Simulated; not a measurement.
# Co2Ge2Ce2, PBE: a self-consistent calculation at fixed positions

Program: an electronic-structure code (development build), plane waves with its own PAW datasets. The cell is strained, with displaced atoms. It was generated, and needn't be a real material.

## Input

Lengths are in Å, energies in eV and positions fractional. Keys for the starting density, mixing and convergence are left out.

```yaml
crystal:
  lattice:
    - [4.189207, 0.034029, -0.039857]
    - [0.034029, 4.239612, 0.043775]
    - [-0.065616, 0.072066, 6.952089]
  atoms:
    - { symbol: Co, position: [0.999156, 0.004853, 0.998839], spin: 3.0 }
    - { symbol: Co, position: [0.502659, 0.493902, 0.008135], spin: -3.0 }
    - { symbol: Ge, position: [0.016213, 0.500692, 0.825223] }
    - { symbol: Ge, position: [0.498348, 0.00945, 0.171359] }
    - { symbol: Ce, position: [0.006872, 0.484759, 0.338485], spin: 1.0 }
    - { symbol: Ce, position: [0.497004, 0.004687, 0.667384], spin: -1.0 }
kpoints:
  mp_grid: { grid: [4, 4, 3], shift: [0.5, 0.0, 0.0] }
magnetization:
  spin_polarized: true
scf:
  occupations: { method: fermi_dirac }
hamiltonian:
  pseudopotentials: { kind: paw }
  xc: pbe
basis:
  ecutwfc: 420
```

## Result

- Free energy: -31996.6198 eV per cell, -5332.7700 eV per atom (its zero depends on the PAW datasets)
- Energy extrapolated to zero smearing: -31996.4208 eV per cell
- Valence electrons: 86
- k-points at the start of the run: 24
- Spin: collinear
- Total spin moment of the cell: about 0.8 μB

Electrons near each atom are the smooth valence density's integral over a sphere (radii in Å: Co 1.39, Ge 1.40, Ce 1.40). The spheres may overlap, only waves up to 11 Å⁻¹ are summed, and the values aren't ionic charges. The spin moments are the program's own, from other spheres that don't overlap.

| Atom | Electrons | Spin moment, μB |
|---|---|---|
| Co 1 | 16.78 | -0.75 |
| Co 2 | 16.80 | -0.74 |
| Ge 3 | 13.21 | 0.00 |
| Ge 4 | 13.25 | 0.00 |
| Ce 5 | 9.34 | 0.89 |
| Ce 6 | 9.34 | 0.88 |

Long-wave Fourier components of the smooth valence density, as its integral over the cell times exp(-iG·r), in electrons:

| h k l | d, Å | Re | Im |
|---|---|---|---|
| 0 0 1 | 6.950 | 34.0 | -0.39 |
| 0 1 0 | 4.239 | 0.01 | -2.53 |
| 1 0 0 | 4.188 | -0.06 | -1.40 |
| 0 1 1 | 3.653 | -0.58 | -8.61 |
| 1 0 -1 | 3.618 | -1.16 | -9.42 |
| 0 1 -1 | 3.586 | 1.35 | 7.00 |
| 1 0 1 | 3.557 | 0.36 | 9.38 |
| 0 0 2 | 3.475 | 9.35 | -1.24 |
| 1 1 0 | 3.004 | -3.14 | 1.28 |
| 1 -1 0 | 2.955 | -2.89 | 0.42 |
| 1 1 1 | 2.759 | 18.9 | 0.05 |
| 1 1 -1 | 2.756 | 20.2 | 1.36 |
| 1 -1 -1 | 2.747 | 20.2 | 0.38 |
| 0 1 2 | 2.715 | -0.15 | -20.4 |

This state isn't known to be the ground state. An open f shell has many self-consistent states, and a run often ends in a higher one.
